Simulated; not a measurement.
# C2Se6, a composed functional: a self-consistent calculation at fixed positions

Program: an electronic-structure code (development build), plane waves with its own PAW datasets. The cell is a known structure type with other elements put in, at an estimated volume. It was generated, and needn't be a real material.

## Input

Lengths are in Å, energies in eV and positions fractional. Keys for the starting density, mixing and convergence are left out.

```yaml
crystal:
  lattice:
    - [6.507444, 0.0, 0.0]
    - [0.0, 6.507444, 0.0]
    - [0.0, 0.0, 3.796716]
  atoms:
    - { symbol: C, position: [0.0, 0.0, 0.0] }
    - { symbol: C, position: [0.5, 0.5, 0.0] }
    - { symbol: Se, position: [0.19189, 0.69189, 0.48317] }
    - { symbol: Se, position: [0.69189, 0.80811, 0.51683] }
    - { symbol: Se, position: [0.80811, 0.30811, 0.48317] }
    - { symbol: Se, position: [0.30811, 0.19189, 0.51683] }
    - { symbol: Se, position: [0.0, 0.5, 0.17332] }
    - { symbol: Se, position: [0.5, 0.0, 0.82668] }
kpoints:
  mp_grid: { grid: [3, 3, 5], shift: [0.5, 0.5, 0.5] }
magnetization:
  spin_polarized: false
scf:
  occupations: { method: fermi_dirac }
  lower_state_search: "off"
hamiltonian:
  pseudopotentials: { kind: paw }
  xc: { exchange: r2scan, correlation: pbesol }
basis:
  ecutwfc: 500
```

## Result

- Free energy: -33391.8260 eV per cell, -4173.9783 eV per atom (its zero depends on the PAW datasets)
- Energy extrapolated to zero smearing: -33391.7413 eV per cell
- Valence electrons: 104
- k-points at the start of the run: 9
- Spin: not polarised

Electrons near each atom are the smooth valence density's integral over a sphere (radii in Å: C 1.06, Se 1.40). The spheres may overlap, only waves up to 11 Å⁻¹ are summed, and the values aren't ionic charges.

| Atom | Electrons |
|---|---|
| C 1 | 2.89 |
| C 2 | 2.89 |
| Se 3 | 15.11 |
| Se 4 | 15.11 |
| Se 5 | 15.11 |
| Se 6 | 15.11 |
| Se 7 | 15.53 |
| Se 8 | 15.53 |

Long-wave Fourier components of the smooth valence density, as its integral over the cell times exp(-iG·r), in electrons:

| h k l | d, Å | Re | Im |
|---|---|---|---|
| 1 1 0 | 4.601 | -27.1 | 0.00 |
| 1 -1 0 | 4.601 | -27.1 | 0.00 |
| 0 0 1 | 3.797 | -32.1 | 0.00 |
| 0 1 1 | 3.279 | 0.00 | 21.8 |
| 0 1 -1 | 3.279 | 0.00 | -21.8 |
| 1 0 1 | 3.279 | 0.00 | -21.8 |
| 1 0 -1 | 3.279 | 0.00 | 21.8 |
| 0 2 0 | 3.254 | -6.62 | 0.00 |
| 2 0 0 | 3.254 | -6.62 | 0.00 |
| 1 1 1 | 2.929 | -0.48 | -4.03 |
| 1 1 -1 | 2.929 | -0.48 | 4.03 |
| 1 -1 1 | 2.929 | -0.48 | 4.03 |
| 1 -1 -1 | 2.929 | -0.48 | -4.03 |
| 1 2 0 | 2.910 | -26.5 | 0.00 |

This state isn't known to be the ground state.
